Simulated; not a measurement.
# C8Sc6Rh2, a composed functional: a self-consistent calculation at fixed positions

Program: an electronic-structure code (development build), plane waves with its own PAW datasets. The cell is strained, with displaced atoms. It was generated, and needn't be a real material.

## Input

Lengths are in Å, energies in eV and positions fractional. Keys for the starting density, mixing and convergence are left out.

```yaml
crystal:
  lattice:
    - [5.495814, 0.038087, 0.055427]
    - [2.706235, -6.159608, 0.179934]
    - [1.468971, 0.144228, -5.54664]
  atoms:
    - { symbol: C, position: [0.286068, 0.256727, 0.928109] }
    - { symbol: C, position: [0.455037, 0.267498, 0.078183] }
    - { symbol: C, position: [0.705303, 0.743635, 0.081505] }
    - { symbol: C, position: [0.529266, 0.74649, 0.937305] }
    - { symbol: Sc, position: [0.300653, 0.375474, 0.512446] }
    - { symbol: Sc, position: [0.681399, 0.622409, 0.500648] }
    - { symbol: Sc, position: [0.769712, 0.993548, 0.749467] }
    - { symbol: Sc, position: [0.242854, 0.993724, 0.246597] }
    - { symbol: C, position: [0.036407, 0.740389, 0.421813] }
    - { symbol: C, position: [0.218871, 0.73232, 0.564053] }
    - { symbol: C, position: [0.952969, 0.265045, 0.584995] }
    - { symbol: C, position: [0.788578, 0.260254, 0.411506] }
    - { symbol: Rh, position: [0.252709, 0.004588, 0.754932] }
    - { symbol: Rh, position: [0.73484, 0.014365, 0.264173] }
    - { symbol: Sc, position: [0.200578, 0.62274, 0.995355] }
    - { symbol: Sc, position: [0.820771, 0.380918, 0.993775] }
kpoints:
  mp_grid: { grid: [4, 3, 3], shift: [0.0, 0.0, 0.5] }
magnetization:
  spin_polarized: false
scf:
  occupations: { method: fermi_dirac }
  lower_state_search: "off"
hamiltonian:
  pseudopotentials: { kind: paw }
  xc: { exchange: { rpw86: 0.6, b88: 0.4 }, correlation: lyp }
basis:
  ecutwfc: 420
```

## Result

- Free energy: -27805.1892 eV per cell, -1737.8243 eV per atom (its zero depends on the PAW datasets)
- Energy extrapolated to zero smearing: -27805.1010 eV per cell
- Valence electrons: 132
- k-points at the start of the run: 19
- Spin: not polarised

Electrons near each atom are the smooth valence density's integral over a sphere (radii in Å: C 1.06, Sc 1.40, Rh 1.40). The spheres may overlap, only waves up to 11 Å⁻¹ are summed, and the values aren't ionic charges.

| Atom | Electrons |
|---|---|
| C 1 | 4.19 |
| C 2 | 4.12 |
| C 3 | 4.17 |
| C 4 | 4.22 |
| Sc 5 | 9.87 |
| Sc 6 | 9.84 |
| Sc 7 | 9.83 |
| Sc 8 | 9.90 |
| C 9 | 4.17 |
| C 10 | 4.18 |
| C 11 | 4.06 |
| C 12 | 4.09 |
| Rh 13 | 16.61 |
| Rh 14 | 16.63 |
| Sc 15 | 9.86 |
| Sc 16 | 9.87 |

Long-wave Fourier components of the smooth valence density, as its integral over the cell times exp(-iG·r), in electrons:

| h k l | d, Å | Re | Im |
|---|---|---|---|
| 0 1 0 | 6.173 | 19.9 | -0.95 |
| 0 0 1 | 5.556 | -0.45 | 0.56 |
| 1 0 0 | 4.893 | -0.34 | -1.09 |
| 1 1 0 | 4.889 | 0.54 | -1.11 |
| 0 1 -1 | 4.234 | -0.59 | 0.79 |
| 1 0 1 | 4.221 | 14.0 | -0.20 |
| 1 1 1 | 4.116 | 13.9 | -2.98 |
| 0 1 1 | 4.033 | -0.40 | -0.62 |
| 1 1 -1 | 3.344 | -12.3 | -1.30 |
| 1 0 -1 | 3.293 | -14.2 | -3.55 |
| 1 -1 0 | 3.258 | -1.04 | 1.48 |
| 1 2 0 | 3.255 | 1.16 | 1.83 |
| 0 2 0 | 3.086 | 16.3 | -1.17 |
| 1 -1 1 | 3.076 | -7.24 | 1.94 |

This state isn't known to be the ground state.
